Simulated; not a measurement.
# F2Mo2Se2, HSE06: a self-consistent calculation at fixed positions

Program: an electronic-structure code (development build), plane waves with its own PAW datasets. The cell is a known structure type with other elements put in, at an estimated volume. It was generated, and needn't be a real material.

## Input

Lengths are in Å, energies in eV and positions fractional. Keys for the starting density, mixing and convergence are left out.

```yaml
crystal:
  lattice:
    - [3.744276, 0.0, 0.0]
    - [0.0, 3.744276, 0.0]
    - [0.0, 0.0, 6.459845]
  atoms:
    - { symbol: F, position: [0.75, 0.25, 0.0] }
    - { symbol: F, position: [0.25, 0.75, 0.0] }
    - { symbol: Mo, position: [0.25, 0.25, 0.2305], spin: 2.0 }
    - { symbol: Mo, position: [0.75, 0.75, 0.7695], spin: 2.0 }
    - { symbol: Se, position: [0.25, 0.25, 0.648] }
    - { symbol: Se, position: [0.75, 0.75, 0.352] }
kpoints:
  mp_grid: { grid: [5, 5, 3], shift: [0, 0, 0] }
magnetization:
  spin_polarized: true
scf:
  occupations: { method: fermi_dirac, width: 0.0404 }
hamiltonian:
  pseudopotentials: { kind: paw }
  xc: hse06
basis:
  ecutwfc: 420
```

## Result

- Free energy: -22472.0051 eV per cell, -3745.3342 eV per atom (its zero depends on the PAW datasets)
- Energy extrapolated to zero smearing: -22472.0022 eV per cell
- Valence electrons: 74
- k-points at the start of the run: 12
- Spin: collinear
- Total spin moment of the cell: about 6.0 μB

Electrons near each atom are the smooth valence density's integral over a sphere (radii in Å: F 0.96, Mo 1.40, Se 1.40). The spheres may overlap, only waves up to 11 Å⁻¹ are summed, and the values aren't ionic charges. The spin moments are the program's own, from other spheres that don't overlap.

| Atom | Electrons | Spin moment, μB |
|---|---|---|
| F 1 | 6.75 | 0.09 |
| F 2 | 6.75 | 0.09 |
| Mo 3 | 12.29 | 2.32 |
| Mo 4 | 12.29 | 2.32 |
| Se 5 | 15.11 | -0.28 |
| Se 6 | 15.11 | -0.28 |

Long-wave Fourier components of the smooth valence density, as its integral over the cell times exp(-iG·r), in electrons:

| h k l | d, Å | Re | Im |
|---|---|---|---|
| 0 0 1 | 6.460 | -1.25 | 0.00 |
| 0 1 1 | 3.239 | 1.86 | 0.00 |
| 0 1 -1 | 3.239 | -1.86 | 0.00 |
| 1 0 1 | 3.239 | 1.86 | 0.00 |
| 1 0 -1 | 3.239 | -1.86 | 0.00 |
| 0 0 2 | 3.230 | -11.3 | 0.00 |
| 1 1 0 | 2.648 | -23.0 | 0.00 |
| 1 -1 0 | 2.648 | 23.0 | 0.00 |
| 1 1 1 | 2.450 | 19.5 | 0.00 |
| 1 1 -1 | 2.450 | 19.5 | 0.00 |
| 1 -1 1 | 2.450 | -19.5 | 0.00 |
| 1 -1 -1 | 2.450 | -19.5 | 0.00 |
| 0 1 2 | 2.446 | -20.7 | 0.00 |
| 0 1 -2 | 2.446 | 20.7 | 0.00 |

This state isn't known to be the ground state.
